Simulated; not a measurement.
# Lu2B2Au2, PBE: a self-consistent calculation at fixed positions

Program: an electronic-structure code (development build), plane waves with its own PAW datasets. The cell is a known structure type with other elements put in, at an estimated volume. It was generated, and needn't be a real material.

## Input

Lengths are in Å, energies in eV and positions fractional. Keys for the starting density, mixing and convergence are left out.

```yaml
crystal:
  lattice:
    - [2.006216, 3.474869, 0.0]
    - [-2.006216, 3.474869, 0.0]
    - [0.0, 0.0, 6.724375]
  atoms:
    - { symbol: Lu, position: [0.0, 0.0, 0.0] }
    - { symbol: Lu, position: [0.0, 0.0, 0.5] }
    - { symbol: B, position: [0.3333, 0.3334, 0.295] }
    - { symbol: B, position: [0.3334, 0.3333, 0.705] }
    - { symbol: Au, position: [0.6667, 0.6666, 0.222] }
    - { symbol: Au, position: [0.6666, 0.6667, 0.778] }
kpoints:
  mp_grid: { grid: [5, 5, 3], shift: [0.0, 0.0, 0.5] }
magnetization:
  spin_polarized: false
scf:
  occupations: { method: cold, width: 0.056 }
  lower_state_search: "off"
hamiltonian:
  pseudopotentials: { kind: paw }
  xc: pbe
basis:
  ecutwfc: 420
```

## Result

- Free energy: -56076.4531 eV per cell, -9346.0755 eV per atom (its zero depends on the PAW datasets)
- Energy extrapolated to zero smearing: -56076.4535 eV per cell
- Valence electrons: 94
- k-points at the start of the run: 24
- Spin: not polarised

Electrons near each atom are the smooth valence density's integral over a sphere (radii in Å: Lu 1.40, B 1.15, Au 1.40). The spheres may overlap, only waves up to 11 Å⁻¹ are summed, and the values aren't ionic charges.

| Atom | Electrons |
|---|---|
| Lu 1 | 23.11 |
| Lu 2 | 23.00 |
| B 3 | 2.58 |
| B 4 | 2.58 |
| Au 5 | 18.20 |
| Au 6 | 18.20 |

Long-wave Fourier components of the smooth valence density, as its integral over the cell times exp(-iG·r), in electrons:

| h k l | d, Å | Re | Im |
|---|---|---|---|
| 0 0 1 | 6.724 | 4.52 | 0.00 |
| 1 1 0 | 3.475 | 22.4 | -19.8 |
| 0 1 0 | 3.475 | 22.4 | 19.8 |
| 1 0 0 | 3.475 | 22.4 | 19.8 |
| 0 0 2 | 3.362 | 9.91 | 0.00 |
| 1 1 1 | 3.087 | -1.68 | -4.37 |
| 1 1 -1 | 3.087 | -1.68 | -4.37 |
| 0 1 1 | 3.087 | -1.68 | 4.38 |
| 0 1 -1 | 3.087 | -1.67 | 4.36 |
| 1 0 1 | 3.087 | -1.67 | 4.36 |
| 1 0 -1 | 3.087 | -1.68 | 4.38 |
| 1 1 2 | 2.416 | 39.1 | 13.8 |
| 1 1 -2 | 2.416 | 39.1 | 13.8 |
| 0 1 2 | 2.416 | 39.1 | -13.8 |

This state isn't known to be the ground state.
